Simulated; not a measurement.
# Te2Mg7, PBE: a self-consistent calculation at fixed positions

Program: an electronic-structure code (development build), plane waves with its own PAW datasets. The cell is a known structure type with other elements put in, then strained and with its atoms displaced. It was generated, and needn't be a real material.

## Input

Lengths are in Å, energies in eV and positions fractional. Keys for the starting density, mixing and convergence are left out.

```yaml
crystal:
  lattice:
    - [7.770401, 0.002651, 0.000833]
    - [-3.882905, 6.731594, 0.001077]
    - [0.00039, 0.000807, 3.633336]
  atoms:
    - { symbol: Te, position: [0.32541, 0.664025, 0.505003] }
    - { symbol: Te, position: [0.667295, 0.334157, 0.497948] }
    - { symbol: Mg, position: [0.598908, 0.004595, 0.000234] }
    - { symbol: Mg, position: [0.408995, 0.399018, 0.992873] }
    - { symbol: Mg, position: [0.993393, 0.597671, 0.000267] }
    - { symbol: Mg, position: [0.241169, 0.001449, 0.495897] }
    - { symbol: Mg, position: [0.751844, 0.756345, 0.495191] }
    - { symbol: Mg, position: [0.005675, 0.24787, 0.498161] }
    - { symbol: Mg, position: [0.994129, 0.997314, 0.98648] }
kpoints:
  mp_grid: { grid: [3, 3, 5], shift: [0.5, 0.5, 0.0] }
magnetization:
  spin_polarized: false
scf:
  occupations: { method: gaussian, width: 0.0428 }
  lower_state_search: "off"
hamiltonian:
  pseudopotentials: { kind: paw }
  xc: pbe
basis:
  ecutwfc: 420
```

## Result

- Free energy: -27426.4680 eV per cell, -3047.3853 eV per atom (its zero depends on the PAW datasets)
- Energy extrapolated to zero smearing: -27426.4654 eV per cell
- Valence electrons: 102
- k-points at the start of the run: 23
- Spin: not polarised

Electrons near each atom are the smooth valence density's integral over a sphere (radii in Å: Te 1.40, Mg 1.40). The spheres may overlap, only waves up to 11 Å⁻¹ are summed, and the values aren't ionic charges.

| Atom | Electrons |
|---|---|
| Te 1 | 14.23 |
| Te 2 | 14.26 |
| Mg 3 | 8.90 |
| Mg 4 | 8.91 |
| Mg 5 | 8.92 |
| Mg 6 | 9.01 |
| Mg 7 | 9.01 |
| Mg 8 | 9.01 |
| Mg 9 | 9.27 |

Long-wave Fourier components of the smooth valence density, as its integral over the cell times exp(-iG·r), in electrons:

| h k l | d, Å | Re | Im |
|---|---|---|---|
| 0 1 0 | 6.733 | -1.30 | -0.42 |
| 1 0 0 | 6.732 | -0.53 | 0.46 |
| 1 -1 0 | 6.728 | -0.87 | -0.82 |
| 1 1 0 | 3.888 | 12.9 | 2.13 |
| 1 -2 0 | 3.886 | 13.7 | 1.85 |
| 2 -1 0 | 3.885 | 13.3 | -0.12 |
| 0 0 1 | 3.633 | -14.0 | 0.67 |
| 0 2 0 | 3.366 | 2.13 | 0.05 |
| 2 0 0 | 3.366 | 1.55 | -0.81 |
| 2 -2 0 | 3.364 | 2.36 | -0.50 |
| 0 1 1 | 3.198 | 5.09 | 0.01 |
| 1 0 1 | 3.198 | 4.74 | 1.52 |
| 1 -1 -1 | 3.197 | 5.25 | -1.35 |
| 1 -1 1 | 3.197 | 4.31 | -0.08 |

This state isn't known to be the ground state.
